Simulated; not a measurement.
# EuHf2Cu4, r2SCAN: a self-consistent calculation at fixed positions

Program: an electronic-structure code (development build), plane waves with its own PAW datasets. The cell is a known structure type with other elements put in, at an estimated volume. It was generated, and needn't be a real material.

## Input

Lengths are in Å, energies in eV and positions fractional. Keys for the starting density, mixing and convergence are left out.

```yaml
crystal:
  lattice:
    - [2.125962, 3.682269, 0.0]
    - [-2.125962, 3.682269, 0.0]
    - [0.0, -2.454846, 7.908324]
  atoms:
    - { symbol: Eu, position: [0.0, 0.0, 0.0] }
    - { symbol: Hf, position: [0.2474, 0.2474, 0.7422] }
    - { symbol: Hf, position: [0.7526, 0.7526, 0.2578] }
    - { symbol: Cu, position: [0.1434, 0.1434, 0.4302] }
    - { symbol: Cu, position: [0.8566, 0.8566, 0.5698] }
    - { symbol: Cu, position: [0.4385, 0.4385, 0.3155] }
    - { symbol: Cu, position: [0.5615, 0.5615, 0.6845] }
kpoints:
  mp_grid: { grid: [5, 5, 3], shift: [0.5, 0.5, 0.5] }
magnetization:
  spin_polarized: false
scf:
  occupations: { method: cold, width: 0.0255 }
hamiltonian:
  pseudopotentials: { kind: paw }
  xc: r2scan
basis:
  ecutwfc: 500
```

## Result

- Free energy: -66761.7441 eV per cell, -9537.3920 eV per atom (its zero depends on the PAW datasets)
- Energy extrapolated to zero smearing: -66761.7442 eV per cell
- Valence electrons: 145
- k-points at the start of the run: 38 (the crystal's symmetry wasn't imposed)
- Spin: not polarised

Electrons near each atom are the smooth valence density's integral over a sphere (radii in Å: Eu 1.40, Hf 1.40, Cu 1.40). The spheres may overlap, only waves up to 11 Å⁻¹ are summed, and the values aren't ionic charges.

| Atom | Electrons |
|---|---|
| Eu 1 | 14.81 |
| Hf 2 | 24.18 |
| Hf 3 | 24.18 |
| Cu 4 | 18.86 |
| Cu 5 | 18.86 |
| Cu 6 | 18.91 |
| Cu 7 | 18.91 |

Long-wave Fourier components of the smooth valence density, as its integral over the cell times exp(-iG·r), in electrons:

| h k l | d, Å | Re | Im |
|---|---|---|---|
| 0 0 1 | 7.908 | -34.6 | 0.00 |
| 0 0 2 | 3.954 | -29.8 | 0.00 |
| 0 1 0 | 3.639 | 2.19 | 0.00 |
| 1 0 0 | 3.639 | 2.20 | 0.00 |
| 1 1 -1 | 3.639 | 2.18 | 0.00 |
| 0 1 -1 | 3.517 | -12.1 | 0.00 |
| 1 0 -1 | 3.517 | -12.1 | 0.00 |
| 1 1 0 | 3.517 | -12.1 | 0.00 |
| 0 1 1 | 3.128 | 19.5 | 0.00 |
| 1 0 1 | 3.128 | 19.5 | 0.00 |
| 1 1 -2 | 3.128 | 19.5 | 0.00 |
| 0 1 -2 | 2.909 | 16.5 | 0.00 |
| 1 0 -2 | 2.909 | 16.5 | 0.00 |
| 1 1 1 | 2.909 | 16.5 | 0.00 |

This state isn't known to be the ground state.
